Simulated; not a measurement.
# SbBi, a composed functional: a self-consistent calculation at fixed positions

Program: an electronic-structure code (development build), plane waves with its own PAW datasets. The cell is a known structure type with other elements put in, then strained and with its atoms displaced. It was generated, and needn't be a real material.

## Input

Lengths are in Å, energies in eV and positions fractional. Keys for the starting density, mixing and convergence are left out.

```yaml
crystal:
  lattice:
    - [-0.064246, 3.400849, 3.463785]
    - [3.350013, 0.030471, 3.369068]
    - [3.393257, 3.349377, -0.012773]
  atoms:
    - { symbol: Sb, position: [0.223525, 0.26459, 0.247807] }
    - { symbol: Bi, position: [0.006804, 0.007358, 0.00445] }
kpoints:
  mp_grid: { grid: [5, 5, 5], shift: [0.5, 0.5, 0.5] }
magnetization:
  spin_polarized: false
scf:
  occupations: { method: fermi_dirac, width: 0.0187 }
  lower_state_search: "off"
hamiltonian:
  pseudopotentials: { kind: paw }
  xc: { exchange: r2scan, correlation: pbe }
basis:
  ecutwfc: 500
```

## Result

- Free energy: -18906.8971 eV per cell, -9453.4485 eV per atom (its zero depends on the PAW datasets)
- Energy extrapolated to zero smearing: -18906.8966 eV per cell
- Valence electrons: 30
- k-points at the start of the run: 63
- Spin: not polarised

Electrons near each atom are the smooth valence density's integral over a sphere (radii in Å: Sb 1.40, Bi 1.40). The spheres may overlap, only waves up to 11 Å⁻¹ are summed, and the values aren't ionic charges.

| Atom | Electrons |
|---|---|
| Sb 1 | 13.14 |
| Bi 2 | 12.83 |

Long-wave Fourier components of the smooth valence density, as its integral over the cell times exp(-iG·r), in electrons:

| h k l | d, Å | Re | Im |
|---|---|---|---|
| 1 0 0 | 4.001 | 11.9 | -11.1 |
| 0 0 1 | 3.921 | 10.1 | -11.0 |
| 1 1 1 | 3.902 | 8.90 | 9.51 |
| 0 1 0 | 3.856 | 8.85 | -11.1 |
| 1 1 0 | 3.421 | -0.85 | -1.52 |
| 0 1 1 | 3.402 | -0.85 | 0.09 |
| 1 0 1 | 3.359 | -0.72 | -2.34 |
| 1 0 -1 | 2.451 | 13.4 | 1.03 |
| 2 1 1 | 2.426 | 13.0 | 0.88 |
| 1 -1 0 | 2.397 | 12.9 | 1.86 |
| 1 1 2 | 2.384 | 12.9 | -0.12 |
| 1 2 1 | 2.375 | 12.9 | -0.97 |
| 0 1 -1 | 2.369 | 12.9 | -0.86 |
| 2 1 0 | 2.091 | 3.24 | 5.32 |

This state isn't known to be the ground state.
